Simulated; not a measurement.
# La2Co3B4, PBE: a self-consistent calculation at fixed positions

Program: an electronic-structure code (development build), plane waves with its own PAW datasets. The cell is a crystal's, with a point defect. It was generated, and needn't be a real material.

## Input

Lengths are in Å, energies in eV and positions fractional. Keys for the starting density, mixing and convergence are left out.

```yaml
crystal:
  lattice:
    - [-2.057451, 1.890722, 4.927022]
    - [3.858653, 0.030138, -0.101371]
    - [0.060275, 7.289336, 0.118164]
  atoms:
    - { symbol: La, position: [0.974572, 0.978973, 0.008249] }
    - { symbol: La, position: [0.996638, 0.981345, 0.499324] }
    - { symbol: Co, position: [0.528679, 0.27318, 0.124293] }
    - { symbol: Co, position: [0.498192, 0.771322, 0.866212] }
    - { symbol: Co, position: [0.50242, 0.747886, 0.372474] }
    - { symbol: B, position: [0.747403, 0.378656, 0.326485] }
    - { symbol: B, position: [0.730538, 0.379111, 0.815587] }
    - { symbol: B, position: [0.241362, 0.633059, 0.20319] }
    - { symbol: B, position: [0.246933, 0.605783, 0.685703] }
kpoints:
  mp_grid: { grid: [4, 5, 3], shift: [0.5, 0.0, 0.0] }
magnetization:
  spin_polarized: false
scf:
  occupations: { method: fermi_dirac }
  lower_state_search: "off"
hamiltonian:
  pseudopotentials: { kind: paw }
  xc: pbe
basis:
  ecutwfc: 420
```

## Result

- Free energy: -28500.7977 eV per cell, -3166.7553 eV per atom (its zero depends on the PAW datasets)
- Energy extrapolated to zero smearing: -28500.6871 eV per cell
- Valence electrons: 85
- k-points at the start of the run: 30
- Spin: not polarised

Electrons near each atom are the smooth valence density's integral over a sphere (radii in Å: La 1.40, Co 1.39, B 1.15). The spheres may overlap, only waves up to 11 Å⁻¹ are summed, and the values aren't ionic charges.

| Atom | Electrons |
|---|---|
| La 1 | 8.33 |
| La 2 | 8.31 |
| Co 3 | 16.90 |
| Co 4 | 16.70 |
| Co 5 | 16.86 |
| B 6 | 2.55 |
| B 7 | 2.58 |
| B 8 | 2.58 |
| B 9 | 2.45 |

Long-wave Fourier components of the smooth valence density, as its integral over the cell times exp(-iG·r), in electrons:

| h k l | d, Å | Re | Im |
|---|---|---|---|
| 0 0 1 | 6.743 | 10.4 | -11.3 |
| 1 0 1 | 4.914 | -8.12 | 12.0 |
| 1 0 0 | 4.839 | -30.7 | 4.07 |
| 1 -1 0 | 3.651 | 3.89 | 13.0 |
| 0 1 0 | 3.513 | 4.88 | 14.8 |
| 1 0 2 | 3.448 | 9.58 | -12.9 |
| 0 0 2 | 3.372 | 3.47 | 13.2 |
| 1 0 -1 | 3.371 | -10.8 | -6.07 |
| 1 -1 1 | 3.369 | -11.4 | -10.8 |
| 0 1 1 | 3.359 | -9.03 | -7.34 |
| 1 -1 -1 | 3.073 | 7.55 | -7.89 |
| 0 1 -1 | 2.918 | 8.72 | -11.3 |
| 0 1 2 | 2.671 | -24.7 | 1.43 |
| 2 -1 1 | 2.633 | 11.5 | 9.44 |

This state isn't known to be the ground state.
